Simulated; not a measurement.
# HfF6Rb2, a composed functional: a self-consistent calculation at fixed positions

Program: an electronic-structure code (development build), plane waves with its own PAW datasets. The cell is strained, with displaced atoms. It was generated, and needn't be a real material.

## Input

Lengths are in Å, energies in eV and positions fractional. Keys for the starting density, mixing and convergence are left out.

```yaml
crystal:
  lattice:
    - [6.191927, 0.037966, 0.137159]
    - [-3.063084, 5.272407, -0.113238]
    - [0.107666, -0.040478, 4.772348]
  atoms:
    - { symbol: Hf, position: [0.998066, 0.987995, 0.989569] }
    - { symbol: F, position: [0.167483, 0.844982, 0.203999] }
    - { symbol: F, position: [0.169682, 0.330425, 0.20693] }
    - { symbol: F, position: [0.671398, 0.828965, 0.193011] }
    - { symbol: F, position: [0.839807, 0.172916, 0.788198] }
    - { symbol: F, position: [0.336759, 0.160494, 0.800009] }
    - { symbol: F, position: [0.825577, 0.661817, 0.814279] }
    - { symbol: Rb, position: [0.329317, 0.674918, 0.685733] }
    - { symbol: Rb, position: [0.666177, 0.330786, 0.312997] }
kpoints:
  mp_grid: { grid: [4, 4, 4], shift: [0.0, 0.0, 0.0] }
magnetization:
  spin_polarized: false
scf:
  occupations: { method: cold, width: 0.0689 }
  lower_state_search: "off"
hamiltonian:
  pseudopotentials: { kind: paw }
  xc: { exchange: { rpbe: 0.27, slater: 0.73 }, correlation: pbe }
basis:
  ecutwfc: 420
```

## Result

- Free energy: -26582.3623 eV per cell, -2953.5958 eV per atom (its zero depends on the PAW datasets)
- Energy extrapolated to zero smearing: -26582.3623 eV per cell
- Valence electrons: 86
- k-points at the start of the run: 36
- Spin: not polarised

Electrons near each atom are the smooth valence density's integral over a sphere (radii in Å: Hf 1.40, F 0.96, Rb 1.40). The spheres may overlap, only waves up to 11 Å⁻¹ are summed, and the values aren't ionic charges.

| Atom | Electrons |
|---|---|
| Hf 1 | 24.64 |
| F 2 | 6.70 |
| F 3 | 6.68 |
| F 4 | 6.71 |
| F 5 | 6.67 |
| F 6 | 6.70 |
| F 7 | 6.74 |
| Rb 8 | 7.44 |
| Rb 9 | 7.44 |

Long-wave Fourier components of the smooth valence density, as its integral over the cell times exp(-iG·r), in electrons:

| h k l | d, Å | Re | Im |
|---|---|---|---|
| 1 0 0 | 5.371 | 21.9 | 0.25 |
| 1 -1 0 | 5.311 | 22.0 | -2.22 |
| 0 1 0 | 5.290 | 22.4 | 1.36 |
| 0 0 1 | 4.768 | 28.4 | 1.24 |
| 1 -1 1 | 3.634 | 25.2 | -2.21 |
| 1 0 1 | 3.620 | 20.8 | 2.03 |
| 0 1 -1 | 3.573 | 20.9 | 1.23 |
| 1 0 -1 | 3.514 | 24.2 | -0.09 |
| 0 1 1 | 3.512 | 23.8 | 3.55 |
| 1 -1 -1 | 3.468 | 21.9 | -1.83 |
| 2 -1 0 | 3.093 | 15.1 | 0.38 |
| 1 1 0 | 3.081 | 14.9 | 0.10 |
| 1 -2 0 | 3.047 | 14.7 | -3.63 |
| 2 0 0 | 2.686 | -3.45 | 0.61 |

This state isn't known to be the ground state.
